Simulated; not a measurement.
# Ir2Ga3, PBEsol: a self-consistent calculation at fixed positions

Program: an electronic-structure code (development build), plane waves with its own PAW datasets. The cell is a known structure type with other elements put in, then strained and with its atoms displaced. It was generated, and needn't be a real material.

## Input

Lengths are in Å, energies in eV and positions fractional. Keys for the starting density, mixing and convergence are left out.

```yaml
crystal:
  lattice:
    - [4.16856, 0.000189, 0.102537]
    - [-2.084116, 3.585617, -0.134286]
    - [0.125619, -0.117441, 5.167731]
  atoms:
    - { symbol: Ir, position: [0.38117, 0.74868, 0.211779] }
    - { symbol: Ir, position: [0.681986, 0.347258, 0.852739] }
    - { symbol: Ga, position: [0.998343, 0.990778, 0.022253] }
    - { symbol: Ga, position: [0.25996, 0.612568, 0.650902] }
    - { symbol: Ga, position: [0.609259, 0.35966, 0.340457] }
kpoints:
  mp_grid: { grid: [5, 5, 4], shift: [0.5, 0.0, 0.5] }
magnetization:
  spin_polarized: false
scf:
  occupations: { method: cold, width: 0.1286 }
  lower_state_search: "off"
hamiltonian:
  pseudopotentials: { kind: paw }
  xc: pbesol
basis:
  ecutwfc: 420
```

## Result

- Free energy: -34828.0996 eV per cell, -6965.6199 eV per atom (its zero depends on the PAW datasets)
- Energy extrapolated to zero smearing: -34828.0987 eV per cell
- Valence electrons: 73
- k-points at the start of the run: 50
- Spin: not polarised

Electrons near each atom are the smooth valence density's integral over a sphere (radii in Å: Ir 1.40, Ga 1.40). The spheres may overlap, only waves up to 11 Å⁻¹ are summed, and the values aren't ionic charges.

| Atom | Electrons |
|---|---|
| Ir 1 | 16.37 |
| Ir 2 | 16.24 |
| Ga 3 | 12.54 |
| Ga 4 | 12.51 |
| Ga 5 | 12.68 |

Long-wave Fourier components of the smooth valence density, as its integral over the cell times exp(-iG·r), in electrons:

| h k l | d, Å | Re | Im |
|---|---|---|---|
| 0 0 1 | 5.159 | 10.2 | -4.33 |
| 1 0 0 | 3.604 | -11.8 | -0.75 |
| 1 -1 0 | 3.598 | -9.79 | -3.87 |
| 0 1 0 | 3.583 | -10.7 | 1.51 |
| 1 -1 1 | 3.046 | 8.13 | -6.50 |
| 0 1 -1 | 3.008 | 6.94 | 4.86 |
| 1 0 1 | 2.981 | 7.23 | 14.2 |
| 1 0 -1 | 2.928 | 10.3 | -1.92 |
| 0 1 1 | 2.881 | 17.6 | -7.98 |
| 1 -1 -1 | 2.865 | 7.21 | 0.09 |
| 0 0 2 | 2.579 | -7.96 | 1.64 |
| 1 -1 2 | 2.164 | 32.9 | -0.83 |
| 0 1 -2 | 2.140 | -5.87 | 1.57 |
| 1 0 2 | 2.117 | -4.06 | -4.37 |

This state isn't known to be the ground state.
